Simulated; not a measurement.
# BaNiCe2O5, revPBE +U: a self-consistent calculation at fixed positions

Program: an electronic-structure code (development build), plane waves with its own PAW datasets. The cell is a known structure type with other elements put in, at an estimated volume. It was generated, and needn't be a real material.

## Input

Lengths are in Å, energies in eV and positions fractional. Keys for the starting density, mixing and convergence are left out.

```yaml
crystal:
  lattice:
    - [0.0, 5.899897, 0.0]
    - [3.794283, 0.0, 0.0]
    - [1.897141, 2.949949, -5.788609]
  atoms:
    - { symbol: Ba, position: [0.0, 0.0, 0.0] }
    - { symbol: Ni, position: [0.5, 0.5, 0.0] }
    - { symbol: Ce, position: [0.7026, 0.2026, 0.5948] }
    - { symbol: Ce, position: [0.2974, 0.7974, 0.4052] }
    - { symbol: O, position: [0.115, 0.356, 0.288] }
    - { symbol: O, position: [0.597, 0.356, 0.288] }
    - { symbol: O, position: [0.885, 0.644, 0.712] }
    - { symbol: O, position: [0.403, 0.644, 0.712] }
    - { symbol: O, position: [0.5, 0.0, 0.0] }
kpoints:
  mp_grid: { grid: [4, 5, 3], shift: [0.5, 0.5, 0.5] }
magnetization:
  spin_polarized: false
scf:
  occupations: { method: fermi_dirac, width: 0.0167 }
hamiltonian:
  pseudopotentials: { kind: paw }
  xc: revpbe
  hubbard:
    projectors: all-electron-ortho-atomic
    sites:
      - { species: Ce, l: f, u_eff: 2.7 }
      - { species: Ni, l: d, u_eff: 3.27 }
basis:
  ecutwfc: 420
```

## Result

- Free energy: -27814.5229 eV per cell, -3090.5025 eV per atom (its zero depends on the PAW datasets)
- Energy extrapolated to zero smearing: -27814.5193 eV per cell
- Valence electrons: 82
- k-points at the start of the run: 30
- Spin: not polarised

Electrons near each atom are the smooth valence density's integral over a sphere (radii in Å: Ba 1.40, Ni 1.38, Ce 1.40, O 0.95). The spheres may overlap, only waves up to 11 Å⁻¹ are summed, and the values aren't ionic charges.

| Atom | Electrons |
|---|---|
| Ba 1 | 7.37 |
| Ni 2 | 18.11 |
| Ce 3 | 9.43 |
| Ce 4 | 9.43 |
| O 5 | 5.66 |
| O 6 | 5.66 |
| O 7 | 5.66 |
| O 8 | 5.66 |
| O 9 | 5.77 |

Eigenvalues of the Hubbard occupation matrices (for one spin):

- Ni 2 3d: 0.54 0.94 0.94 0.95 0.99
- Ce 3 4f: 0.02 0.03 0.03 0.03 0.05 0.05 0.31
- Ce 4 4f: 0.02 0.03 0.03 0.03 0.05 0.05 0.31

Long-wave Fourier components of the smooth valence density, as its integral over the cell times exp(-iG·r), in electrons:

| h k l | d, Å | Re | Im |
|---|---|---|---|
| 0 0 1 | 5.789 | 9.20 | 0.00 |
| 1 0 1 | 5.257 | -20.8 | 0.00 |
| 1 0 0 | 5.257 | -20.8 | 0.00 |
| 0 1 0 | 3.606 | -14.0 | 0.00 |
| 0 1 1 | 3.606 | -14.0 | 0.00 |
| 1 0 2 | 3.230 | -5.87 | 0.00 |
| 1 0 -1 | 3.230 | -5.87 | 0.00 |
| 1 -1 0 | 3.191 | 4.01 | 0.00 |
| 1 1 1 | 3.191 | 4.01 | 0.00 |
| 2 0 1 | 2.950 | 12.3 | 0.00 |
| 0 0 2 | 2.894 | 8.52 | 0.00 |
| 1 -1 1 | 2.795 | 18.3 | 0.00 |
| 1 -1 -1 | 2.795 | 18.3 | 0.00 |
| 1 1 0 | 2.795 | 18.3 | 0.00 |

This state isn't known to be the ground state.
